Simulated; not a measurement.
# Ge12Pt12Se12, RPBE: a self-consistent calculation at fixed positions

Program: an electronic-structure code (development build), plane waves with its own PAW datasets. The cell is a slab in vacuum. It was generated, and needn't be a real material.

## Input

Lengths are in Å, energies in eV and positions fractional. Keys for the starting density, mixing and convergence are left out.

```yaml
crystal:
  lattice:
    - [6.08769, 0.0, 0.0]
    - [0.189705, -5.991293, 0.0]
    - [0.0, 0.0, 29.640884]
  atoms:
    - { symbol: Ge, position: [0.387641, 0.619724, 0.024985] }
    - { symbol: Ge, position: [0.370535, 0.582876, 0.228889] }
    - { symbol: Ge, position: [0.369801, 0.556927, 0.433416] }
    - { symbol: Ge, position: [0.610253, 0.097859, 0.173967] }
    - { symbol: Ge, position: [0.604793, 0.06917, 0.377622] }
    - { symbol: Ge, position: [0.593983, 0.036746, 0.583089] }
    - { symbol: Ge, position: [0.117313, 0.109606, 0.02734] }
    - { symbol: Ge, position: [0.100671, 0.103051, 0.235754] }
    - { symbol: Ge, position: [0.114821, 0.055345, 0.4341] }
    - { symbol: Ge, position: [0.885831, 0.576355, 0.174641] }
    - { symbol: Ge, position: [0.874423, 0.58553, 0.374696] }
    - { symbol: Ge, position: [0.891825, 0.548564, 0.584135] }
    - { symbol: Pt, position: [0.003199, 0.979269, 0.150878] }
    - { symbol: Pt, position: [0.994188, 0.981152, 0.354238] }
    - { symbol: Pt, position: [0.988292, 0.946716, 0.558739] }
    - { symbol: Pt, position: [0.981971, 0.494004, 0.05078] }
    - { symbol: Pt, position: [0.004807, 0.460347, 0.251918] }
    - { symbol: Pt, position: [0.981851, 0.428417, 0.459763] }
    - { symbol: Pt, position: [0.499774, 0.486442, 0.148721] }
    - { symbol: Pt, position: [0.47332, 0.468978, 0.35515] }
    - { symbol: Pt, position: [0.497476, 0.424858, 0.558794] }
    - { symbol: Pt, position: [0.501451, 0.986977, 0.051165] }
    - { symbol: Pt, position: [0.509905, 0.973445, 0.252474] }
    - { symbol: Pt, position: [0.510013, 0.94895, 0.458725] }
    - { symbol: Se, position: [0.616706, 0.363962, 0.080052] }
    - { symbol: Se, position: [0.613429, 0.356758, 0.280629] }
    - { symbol: Se, position: [0.623968, 0.313833, 0.484209] }
    - { symbol: Se, position: [0.378274, 0.849004, 0.127925] }
    - { symbol: Se, position: [0.367335, 0.845378, 0.326562] }
    - { symbol: Se, position: [0.358122, 0.826404, 0.53107] }
    - { symbol: Se, position: [0.883563, 0.876346, 0.077421] }
    - { symbol: Se, position: [0.867192, 0.846281, 0.28072] }
    - { symbol: Se, position: [0.83902, 0.814586, 0.481573] }
    - { symbol: Se, position: [0.118223, 0.361804, 0.127801] }
    - { symbol: Se, position: [0.100867, 0.340002, 0.332872] }
    - { symbol: Se, position: [0.08652, 0.316519, 0.534262] }
kpoints:
  mp_grid: { grid: [3, 3, 1], shift: [0.5, 0.5, 0.0] }
magnetization:
  spin_polarized: false
scf:
  occupations: { method: fermi_dirac }
  lower_state_search: "off"
hamiltonian:
  pseudopotentials: { kind: paw }
  xc: rpbe
basis:
  ecutwfc: 420
```

## Result

- Free energy: -267757.8030 eV per cell, -7437.7167 eV per atom (its zero depends on the PAW datasets)
- Energy extrapolated to zero smearing: -267757.5501 eV per cell
- Valence electrons: 576
- k-points at the start of the run: 5
- Spin: not polarised

Electrons near each atom are the smooth valence density's integral over a sphere (radii in Å: Ge 1.40, Pt 1.40, Se 1.40). The spheres may overlap, only waves up to 11 Å⁻¹ are summed, and the values aren't ionic charges.

| Atom | Electrons |
|---|---|
| Ge 1 | 12.74 |
| Ge 2 | 12.97 |
| Ge 3 | 12.93 |
| Ge 4 | 13.00 |
| Ge 5 | 12.95 |
| Ge 6 | 12.84 |
| Ge 7 | 12.81 |
| Ge 8 | 13.13 |
| Ge 9 | 12.98 |
| Ge 10 | 13.06 |
| Ge 11 | 12.94 |
| Ge 12 | 12.83 |
| Pt 13 | 17.23 |
| Pt 14 | 17.34 |
| Pt 15 | 17.14 |
| Pt 16 | 17.05 |
| Pt 17 | 17.31 |
| Pt 18 | 17.22 |
| Pt 19 | 17.44 |
| Pt 20 | 17.26 |
| Pt 21 | 17.03 |
| Pt 22 | 17.13 |
| Pt 23 | 17.22 |
| Pt 24 | 17.40 |
| Se 25 | 15.38 |
| Se 26 | 15.20 |
| Se 27 | 15.34 |
| Se 28 | 15.32 |
| Se 29 | 15.26 |
| Se 30 | 15.22 |
| Se 31 | 15.31 |
| Se 32 | 15.31 |
| Se 33 | 15.37 |
| Se 34 | 15.24 |
| Se 35 | 15.39 |
| Se 36 | 15.36 |

Long-wave Fourier components of the smooth valence density, as its integral over the cell times exp(-iG·r), in electrons:

| h k l | d, Å | Re | Im |
|---|---|---|---|
| 0 0 1 | 29.641 | -95.5 | -268 |
| 0 0 2 | 14.820 | 75.4 | -64.5 |
| 0 0 3 | 9.880 | -48.3 | -27.9 |
| 0 0 4 | 7.410 | 15.6 | -92.7 |
| 1 0 0 | 6.085 | 1.73 | 5.04 |
| 0 1 0 | 5.991 | 2.05 | -5.11 |
| 1 0 1 | 5.960 | -5.39 | -16.2 |
| 1 0 -1 | 5.960 | 2.48 | -14.5 |
| 0 0 5 | 5.928 | -19.8 | 6.54 |
| 0 1 1 | 5.872 | -5.78 | 5.82 |
| 0 1 -1 | 5.872 | -1.45 | 3.43 |
| 1 0 2 | 5.629 | 6.76 | -0.48 |
| 1 0 -2 | 5.629 | -9.47 | -0.87 |
| 0 1 2 | 5.555 | 3.78 | 2.44 |

This state isn't known to be the ground state.
